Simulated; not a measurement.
# CuMn2P2O8H, PBE +U: a self-consistent calculation at fixed positions

Program: an electronic-structure code (development build), plane waves with its own PAW datasets. The cell is a crystal's, with a point defect. It was generated, and needn't be a real material.

## Input

Lengths are in Å, energies in eV and positions fractional. Keys for the starting density, mixing and convergence are left out.

```yaml
crystal:
  lattice:
    - [4.86756, 0.041774, -0.007784]
    - [1.990391, 5.416076, -0.050962]
    - [0.403487, 2.027161, 6.556205]
  symmetry: { detect: false, time_reversal: true }
  atoms:
    - { symbol: Cu, position: [0.501694, 0.991458, 0.492823], spin: 1.0 }
    - { symbol: Mn, position: [0.215256, 0.743657, 0.199839], spin: 4.5 }
    - { symbol: Mn, position: [0.783336, 0.278261, 0.810868], spin: 4.5 }
    - { symbol: P, position: [0.865715, 0.334722, 0.288029] }
    - { symbol: P, position: [0.144264, 0.659938, 0.706623] }
    - { symbol: O, position: [0.180487, 0.330272, 0.341617] }
    - { symbol: O, position: [0.815189, 0.682671, 0.668569] }
    - { symbol: O, position: [0.737548, 0.238478, 0.482536] }
    - { symbol: O, position: [0.271121, 0.772289, 0.511515] }
    - { symbol: O, position: [0.885623, 0.147871, 0.139603] }
    - { symbol: O, position: [0.113356, 0.849627, 0.854012] }
    - { symbol: O, position: [0.67022, 0.635894, 0.163695] }
    - { symbol: O, position: [0.329299, 0.353877, 0.832209] }
    - { symbol: H, position: [0.581959, 0.019358, 0.133682] }
kpoints:
  mp_grid: { grid: [4, 4, 3], shift: [0.0, 0.5, 0.0] }
magnetization:
  spin_polarized: true
scf:
  occupations: { method: fermi_dirac }
  lower_state_search: standard
hamiltonian:
  pseudopotentials: { kind: paw }
  xc: pbe
  hubbard:
    projectors: all-electron-ortho-atomic
    sites:
      - { species: Cu, l: d, u_eff: 2.38 }
      - { species: Mn, l: d, u_eff: 3.6 }
basis:
  ecutwfc: 420
```

## Result

- Free energy: -20487.4688 eV per cell, -1463.3906 eV per atom (its zero depends on the PAW datasets)
- Energy extrapolated to zero smearing: -20487.4187 eV per cell
- Valence electrons: 108
- k-points at the start of the run: 24
- Spin: collinear
- Total spin moment of the cell: about 8.5 μB

Electrons near each atom are the smooth valence density's integral over a sphere (radii in Å: Cu 1.40, Mn 1.40, P 1.39, O 0.95, H 0.66). The spheres may overlap, only waves up to 11 Å⁻¹ are summed, and the values aren't ionic charges. The spin moments are the program's own, from other spheres that don't overlap.

| Atom | Electrons | Spin moment, μB |
|---|---|---|
| Cu 1 | 18.59 | -0.51 |
| Mn 2 | 13.77 | 4.18 |
| Mn 3 | 13.76 | 4.19 |
| P 4 | 8.75 | 0.00 |
| P 5 | 8.55 | 0.00 |
| O 6 | 5.82 | -0.05 |
| O 7 | 5.83 | -0.04 |
| O 8 | 5.94 | -0.03 |
| O 9 | 5.94 | -0.03 |
| O 10 | 5.76 | -0.03 |
| O 11 | 5.75 | 0.02 |
| O 12 | 5.74 | -0.01 |
| O 13 | 5.73 | 0.01 |
| H 14 | 0.45 | -0.41 |

Long-wave Fourier components of the smooth valence density, as the integral over the cell of the density times exp(-iG·r), in electrons:

| h k l | d, Å | Re | Im |
|---|---|---|---|
| 0 0 1 | 6.574 | -14.1 | -1.54 |
| 0 1 0 | 5.173 | 7.44 | 0.98 |
| 0 1 1 | 4.786 | -5.05 | -4.06 |
| 1 0 0 | 4.549 | -2.17 | 0.53 |
| 1 1 0 | 4.232 | 13.5 | -2.12 |
| 1 1 1 | 3.914 | 15.6 | 0.45 |
| 1 0 -1 | 3.826 | 29.0 | 0.24 |
| 1 0 1 | 3.661 | 5.81 | 2.17 |
| 0 1 -1 | 3.595 | -22.9 | 0.72 |
| 0 0 2 | 3.287 | -6.52 | 2.28 |
| 1 1 -1 | 3.285 | 26.3 | 0.55 |
| 0 1 2 | 3.224 | 45.3 | -1.21 |
| 1 -1 0 | 2.942 | -32.9 | -0.29 |
| 1 -1 -1 | 2.903 | 7.66 | -3.30 |

This state isn't known to be the ground state.
